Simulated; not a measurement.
# Mg3Pt, a composed functional: a self-consistent calculation at fixed positions

Program: an electronic-structure code (development build), plane waves with its own PAW datasets. The cell is a known structure type with other elements put in, at an estimated volume. It was generated, and needn't be a real material.

## Input

Lengths are in Å, energies in eV and positions fractional. Keys for the starting density, mixing and convergence are left out.

```yaml
crystal:
  lattice:
    - [0.0, 3.483853, 3.483853]
    - [3.483853, 0.0, 3.483853]
    - [3.483853, 3.483853, 0.0]
  atoms:
    - { symbol: Mg, position: [0.5, 0.5, 0.5] }
    - { symbol: Pt, position: [0.0, 0.0, 0.0] }
    - { symbol: Mg, position: [0.25, 0.25, 0.25] }
    - { symbol: Mg, position: [0.75, 0.75, 0.75] }
kpoints:
  mp_grid: { grid: [3, 3, 3], shift: [0, 0, 0] }
magnetization:
  spin_polarized: false
scf:
  occupations: { method: fermi_dirac }
hamiltonian:
  pseudopotentials: { kind: paw }
  xc:
    exchange: pbe
    correlation: pbe
    exx: { coeff: 0.168, omega: 0.195 }
basis:
  ecutwfc: 420
```

## Result

The hybrid ran on the mesh above. Its free energy and density were then corrected to a 5×5×5 mesh, by adding the change that a PBE run showed between the two meshes.

- Free energy: -18298.0368 eV per cell, -4574.5092 eV per atom (its zero depends on the PAW datasets)
- Valence electrons: 48
- k-points at the start of the run: 4
- Spin: not polarised

Electrons near each atom are the smooth valence density's integral over a sphere (radii in Å: Mg 1.40, Pt 1.40). The spheres may overlap, only waves up to 11 Å⁻¹ are summed, and the values aren't ionic charges.

| Atom | Electrons |
|---|---|
| Mg 1 | 8.81 |
| Pt 2 | 16.77 |
| Mg 3 | 8.85 |
| Mg 4 | 8.85 |

Long-wave Fourier components of the smooth valence density, as the integral over the cell of the density times exp(-iG·r), in electrons:

| h k l | d, Å | Re | Im |
|---|---|---|---|
| 0 0 1 | 4.023 | 5.64 | 0.00 |
| 0 1 0 | 4.023 | 5.64 | 0.00 |
| 1 0 0 | 4.023 | 5.64 | 0.00 |
| 1 1 1 | 4.023 | 5.64 | 0.00 |
| 0 1 1 | 3.484 | 4.78 | 0.00 |
| 1 0 1 | 3.484 | 4.78 | 0.00 |
| 1 1 0 | 3.484 | 4.78 | 0.00 |
| 0 1 -1 | 2.463 | 28.0 | 0.00 |
| 1 0 -1 | 2.463 | 28.0 | 0.00 |
| 1 1 2 | 2.463 | 28.0 | 0.00 |
| 1 2 1 | 2.463 | 28.0 | 0.00 |
| 1 -1 0 | 2.463 | 28.0 | 0.00 |
| 2 1 1 | 2.463 | 28.0 | 0.00 |
| 0 1 2 | 2.101 | 0.94 | 0.00 |

This state isn't known to be the ground state.
